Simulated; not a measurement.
# Au4In6Sm, PBE: a self-consistent calculation at fixed positions

Program: an electronic-structure code (development build), plane waves with its own PAW datasets. The cell is a known structure type with other elements put in, then strained and with its atoms displaced. It was generated, and needn't be a real material.

## Input

Lengths are in Å, energies in eV and positions fractional. Keys for the starting density, mixing and convergence are left out.

```yaml
crystal:
  lattice:
    - [7.91567, 4.1e-05, -0.000503]
    - [-3.9578, 6.856691, -0.000753]
    - [-0.000277, -0.000639, 4.365202]
  atoms:
    - { symbol: Au, position: [0.289837, 0.662162, 0.008117] }
    - { symbol: Au, position: [0.793931, 0.229304, 0.497265] }
    - { symbol: Au, position: [0.423736, 0.219842, 0.502732] }
    - { symbol: Au, position: [0.796037, 0.583677, 0.564936] }
    - { symbol: In, position: [0.225325, 0.838575, 0.5427] }
    - { symbol: In, position: [0.599386, 0.76941, 0.482775] }
    - { symbol: In, position: [0.153904, 0.366213, 0.473218] }
    - { symbol: In, position: [0.586524, 0.480139, 0.060038] }
    - { symbol: In, position: [0.958501, 0.515697, 0.055748] }
    - { symbol: In, position: [0.584142, 0.068825, 3.0e-06] }
    - { symbol: Sm, position: [0.972073, 0.01823, 0.951914] }
kpoints:
  mp_grid: { grid: [3, 3, 4], shift: [0.0, 0.0, 0.5] }
magnetization:
  spin_polarized: false
scf:
  occupations: { method: fermi_dirac }
  lower_state_search: "off"
hamiltonian:
  pseudopotentials: { kind: paw }
  xc: pbe
basis:
  ecutwfc: 420
```

## Result

- Free energy: -94424.5500 eV per cell, -8584.0500 eV per atom (its zero depends on the PAW datasets)
- Energy extrapolated to zero smearing: -94424.0937 eV per cell
- Valence electrons: 170
- k-points at the start of the run: 18
- Spin: not polarised

Electrons near each atom are the smooth valence density's integral over a sphere (radii in Å: Au 1.40, In 1.40, Sm 1.40). The spheres may overlap, only waves up to 11 Å⁻¹ are summed, and the values aren't ionic charges.

| Atom | Electrons |
|---|---|
| Au 1 | 18.15 |
| Au 2 | 18.11 |
| Au 3 | 17.93 |
| Au 4 | 18.13 |
| In 5 | 11.58 |
| In 6 | 11.53 |
| In 7 | 11.62 |
| In 8 | 11.69 |
| In 9 | 11.93 |
| In 10 | 11.59 |
| Sm 11 | 13.66 |

Long-wave Fourier components of the smooth valence density, as its integral over the cell times exp(-iG·r), in electrons:

| h k l | d, Å | Re | Im |
|---|---|---|---|
| 0 1 0 | 6.857 | -17.3 | -4.80 |
| 1 0 0 | 6.856 | -6.01 | 11.4 |
| 1 -1 0 | 6.856 | -19.2 | -6.40 |
| 0 0 1 | 4.365 | -18.5 | 1.60 |
| 1 1 0 | 3.958 | 6.28 | -2.62 |
| 1 -2 0 | 3.958 | 5.53 | 9.44 |
| 2 -1 0 | 3.958 | 7.19 | 13.6 |
| 0 1 -1 | 3.683 | 4.89 | 10.7 |
| 1 0 -1 | 3.683 | 7.22 | -13.7 |
| 1 -1 1 | 3.682 | 1.50 | 17.4 |
| 1 -1 -1 | 3.682 | -10.3 | 12.0 |
| 0 1 1 | 3.682 | -3.19 | 24.9 |
| 1 0 1 | 3.682 | 3.29 | -4.36 |
| 0 2 0 | 3.428 | -5.60 | -21.4 |

This state isn't known to be the ground state.
